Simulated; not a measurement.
# AlF, PBE: a self-consistent calculation at fixed positions

Program: an electronic-structure code (development build), plane waves with its own PAW datasets. The system is an isolated atom, molecule or cluster in a periodic box.

## Input

Lengths are in Å, energies in eV and positions fractional. Keys for the starting density, mixing and convergence are left out.

```yaml
crystal:
  lattice:
    - [7.856114, 0.0, 0.0]
    - [0.0, 8.778168, 0.0]
    - [0.0, 0.0, 8.337261]
  atoms:
    - { symbol: Al, position: [0.391132, 0.776002, 0.31307] }
    - { symbol: F, position: [0.530049, 0.556748, 0.441982] }
kpoints:
  mp_grid: { grid: [1, 1, 1], shift: [0.0, 0.0, 0.0] }
magnetization:
  spin_polarized: false
scf:
  occupations: { method: fermi_dirac }
  lower_state_search: "off"
hamiltonian:
  pseudopotentials: { kind: paw }
  xc: pbe
basis:
  ecutwfc: 420
```

## Result

- Free energy: -1343.4917 eV per cell, -671.7459 eV per atom (its zero depends on the PAW datasets)
- Energy extrapolated to zero smearing: -1343.4917 eV per cell
- Valence electrons: 10
- k-points at the start of the run: 1
- Spin: not polarised

Electrons near each atom are the smooth valence density's integral over a sphere (radii in Å: Al 1.40, F 0.96). The spheres may overlap, only waves up to 11 Å⁻¹ are summed, and the values aren't ionic charges.

| Atom | Electrons |
|---|---|
| Al 1 | 1.42 |
| F 2 | 6.55 |

Long-wave Fourier components of the smooth valence density, as its integral over the cell times exp(-iG·r), in electrons:

| h k l | d, Å | Re | Im |
|---|---|---|---|
| 0 1 0 | 8.778 | -6.42 | 4.49 |
| 0 0 1 | 8.337 | -7.48 | -4.42 |
| 1 0 0 | 7.856 | -8.53 | 0.10 |
| 0 1 1 | 6.045 | 8.35 | -0.85 |
| 0 1 -1 | 6.045 | 3.67 | -4.87 |
| 1 1 0 | 5.854 | 6.69 | -5.01 |
| 1 -1 0 | 5.854 | 5.61 | 2.10 |
| 1 0 1 | 5.718 | 6.27 | 2.68 |
| 1 0 -1 | 5.718 | 7.27 | -4.37 |
| 1 1 1 | 4.791 | -7.84 | 1.01 |
| 1 1 -1 | 4.791 | -3.21 | 6.25 |
| 1 -1 1 | 4.791 | -4.71 | -2.74 |
| 1 -1 -1 | 4.791 | -6.87 | 0.02 |
| 0 2 0 | 4.389 | 3.88 | -3.79 |

This state isn't known to be the ground state.
